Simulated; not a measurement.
# Rb2MoCl6, PBE: a self-consistent calculation at fixed positions

Program: an electronic-structure code (development build), plane waves with its own PAW datasets. The cell is a known structure type with other elements put in, at an estimated volume. It was generated, and needn't be a real material.

## Input

Lengths are in Å, energies in eV and positions fractional. Keys for the starting density, mixing and convergence are left out.

```yaml
crystal:
  lattice:
    - [0.0, 5.127309, 5.127309]
    - [5.127309, 0.0, 5.127309]
    - [5.127309, 5.127309, 0.0]
  atoms:
    - { symbol: Rb, position: [0.25, 0.25, 0.25] }
    - { symbol: Rb, position: [0.75, 0.75, 0.75] }
    - { symbol: Mo, position: [0.0, 0.0, 0.0] }
    - { symbol: Cl, position: [0.2306, 0.7694, 0.2306] }
    - { symbol: Cl, position: [0.2306, 0.7694, 0.7694] }
    - { symbol: Cl, position: [0.7694, 0.2306, 0.7694] }
    - { symbol: Cl, position: [0.7694, 0.2306, 0.2306] }
    - { symbol: Cl, position: [0.2306, 0.2306, 0.7694] }
    - { symbol: Cl, position: [0.7694, 0.7694, 0.2306] }
kpoints:
  mp_grid: { grid: [3, 3, 3], shift: [0.0, 0.0, 0.0] }
magnetization:
  spin_polarized: false
scf:
  occupations: { method: fermi_dirac, width: 0.0186 }
  lower_state_search: "off"
hamiltonian:
  pseudopotentials: { kind: paw }
  xc: pbe
basis:
  ecutwfc: 420
```

## Result

- Free energy: -17980.1083 eV per cell, -1997.7898 eV per atom (its zero depends on the PAW datasets)
- Energy extrapolated to zero smearing: -17980.0970 eV per cell
- Valence electrons: 74
- k-points at the start of the run: 4
- Spin: not polarised

Electrons near each atom are the smooth valence density's integral over a sphere (radii in Å: Rb 1.40, Mo 1.40, Cl 1.28). The spheres may overlap, only waves up to 11 Å⁻¹ are summed, and the values aren't ionic charges.

| Atom | Electrons |
|---|---|
| Rb 1 | 7.43 |
| Rb 2 | 7.43 |
| Mo 3 | 12.67 |
| Cl 4 | 6.24 |
| Cl 5 | 6.24 |
| Cl 6 | 6.24 |
| Cl 7 | 6.24 |
| Cl 8 | 6.24 |
| Cl 9 | 6.24 |

Long-wave Fourier components of the smooth valence density, as its integral over the cell times exp(-iG·r), in electrons:

| h k l | d, Å | Re | Im |
|---|---|---|---|
| 0 0 1 | 5.920 | 15.9 | 0.00 |
| 0 1 0 | 5.920 | 15.9 | 0.00 |
| 1 0 0 | 5.920 | 15.9 | 0.00 |
| 1 1 1 | 5.920 | 15.9 | 0.00 |
| 0 1 1 | 5.127 | 9.38 | 0.00 |
| 1 0 1 | 5.127 | 9.38 | 0.00 |
| 1 1 0 | 5.127 | 9.38 | 0.00 |
| 1 2 1 | 3.626 | 10.9 | 0.00 |
| 2 1 1 | 3.626 | 10.9 | 0.00 |
| 0 1 -1 | 3.626 | 10.9 | 0.00 |
| 1 0 -1 | 3.626 | 10.9 | 0.00 |
| 1 1 2 | 3.626 | 10.9 | 0.00 |
| 1 -1 0 | 3.626 | 10.9 | 0.00 |
| 0 1 2 | 3.092 | 6.95 | 0.00 |

This state isn't known to be the ground state.
